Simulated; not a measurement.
# Ni2O8Cr4, PBE +U: a self-consistent calculation at fixed positions

Program: an electronic-structure code (development build), plane waves with its own PAW datasets. The cell matches entry 1536758 of the Crystallography Open Database, at 1.018 times its volume per atom.

## Input

Lengths are in Å, energies in eV and positions fractional. Keys for the starting density, mixing and convergence are left out.

```yaml
crystal:
  lattice:
    - [-2.89669978, 2.89669978, 4.27464378]
    - [2.89669978, -2.89669978, 4.27464378]
    - [2.89669978, 2.89669978, -4.27464378]
  atoms:
    - { symbol: Ni, position: [0.0, 0.0, 0.0] }
    - { symbol: Ni, position: [0.75, 0.25, 0.5] }
    - { symbol: O, position: [0.631, 0.392, 0.239] }
    - { symbol: O, position: [0.142, 0.403, 0.261] }
    - { symbol: O, position: [0.153, 0.392, 0.761] }
    - { symbol: O, position: [0.142, 0.881, 0.739] }
    - { symbol: O, position: [0.119, 0.858, 0.261] }
    - { symbol: O, position: [0.608, 0.369, 0.761] }
    - { symbol: O, position: [0.597, 0.858, 0.739] }
    - { symbol: O, position: [0.608, 0.847, 0.239] }
    - { symbol: Cr, position: [0.875, 0.625, 0.25] }
    - { symbol: Cr, position: [0.375, 0.625, 0.25] }
    - { symbol: Cr, position: [0.375, 0.625, 0.75] }
    - { symbol: Cr, position: [0.375, 0.125, 0.75] }
kpoints:
  mp_grid: { grid: [4, 4, 5], shift: [0.5, 0.5, 0.5] }
magnetization:
  spin_polarized: true
scf:
  occupations: { method: fermi_dirac }
hamiltonian:
  pseudopotentials: { kind: paw }
  xc: pbe
  hubbard:
    projectors: all-electron-ortho-atomic
    sites:
      - { species: Cr, l: d, u_eff: 5.95 }
      - { species: Ni, l: d, u_eff: 1.85 }
basis:
  ecutwfc: 420
```

## Result

- Free energy: -29718.0674 eV per cell, -2122.7191 eV per atom (its zero depends on the PAW datasets)
- Energy extrapolated to zero smearing: -29718.0659 eV per cell
- Valence electrons: 140
- k-points at the start of the run: 40 (the crystal's symmetry wasn't imposed)
- Spin: collinear
- Total spin moment of the cell: about 8.0 μB

Electrons near each atom are the smooth valence density's integral over a sphere (radii in Å: Ni 1.38, O 0.95, Cr 1.40). The spheres may overlap, only waves up to 11 Å⁻¹ are summed, and the values aren't ionic charges. The spin moments are the program's own, from other spheres that don't overlap.

| Atom | Electrons | Spin moment, μB |
|---|---|---|
| Ni 1 | 17.84 | -1.55 |
| Ni 2 | 17.84 | -1.55 |
| O 3 | 5.79 | -0.11 |
| O 4 | 5.78 | -0.13 |
| O 5 | 5.78 | -0.13 |
| O 6 | 5.79 | -0.11 |
| O 7 | 5.78 | -0.13 |
| O 8 | 5.78 | -0.13 |
| O 9 | 5.79 | -0.11 |
| O 10 | 5.79 | -0.11 |
| Cr 11 | 13.98 | 2.52 |
| Cr 12 | 13.98 | 2.52 |
| Cr 13 | 13.98 | 2.52 |
| Cr 14 | 13.98 | 2.52 |

Long-wave Fourier components of the smooth valence density, as its integral over the cell times exp(-iG·r), in electrons:

| h k l | d, Å | Re | Im |
|---|---|---|---|
| 0 1 0 | 4.796 | -3.26 | 3.24 |
| 0 1 -1 | 4.796 | -3.26 | -3.25 |
| 1 0 0 | 4.796 | -3.24 | -3.26 |
| 1 0 -1 | 4.796 | -3.25 | 3.26 |
| 0 2 -1 | 2.958 | 27.2 | 0.00 |
| 1 1 0 | 2.958 | 27.2 | -0.06 |
| 1 1 -2 | 2.958 | 27.2 | 0.06 |
| 2 0 -1 | 2.958 | 27.2 | 0.00 |
| 1 -1 1 | 2.897 | 26.6 | -0.05 |
| 1 -1 -1 | 2.897 | 26.6 | 0.05 |
| 1 2 -2 | 2.557 | 21.3 | -21.3 |
| 1 2 -1 | 2.557 | 21.3 | 21.3 |
| 2 1 -2 | 2.557 | 21.3 | 21.3 |
| 2 1 -1 | 2.557 | 21.3 | -21.3 |

This state isn't known to be the ground state.
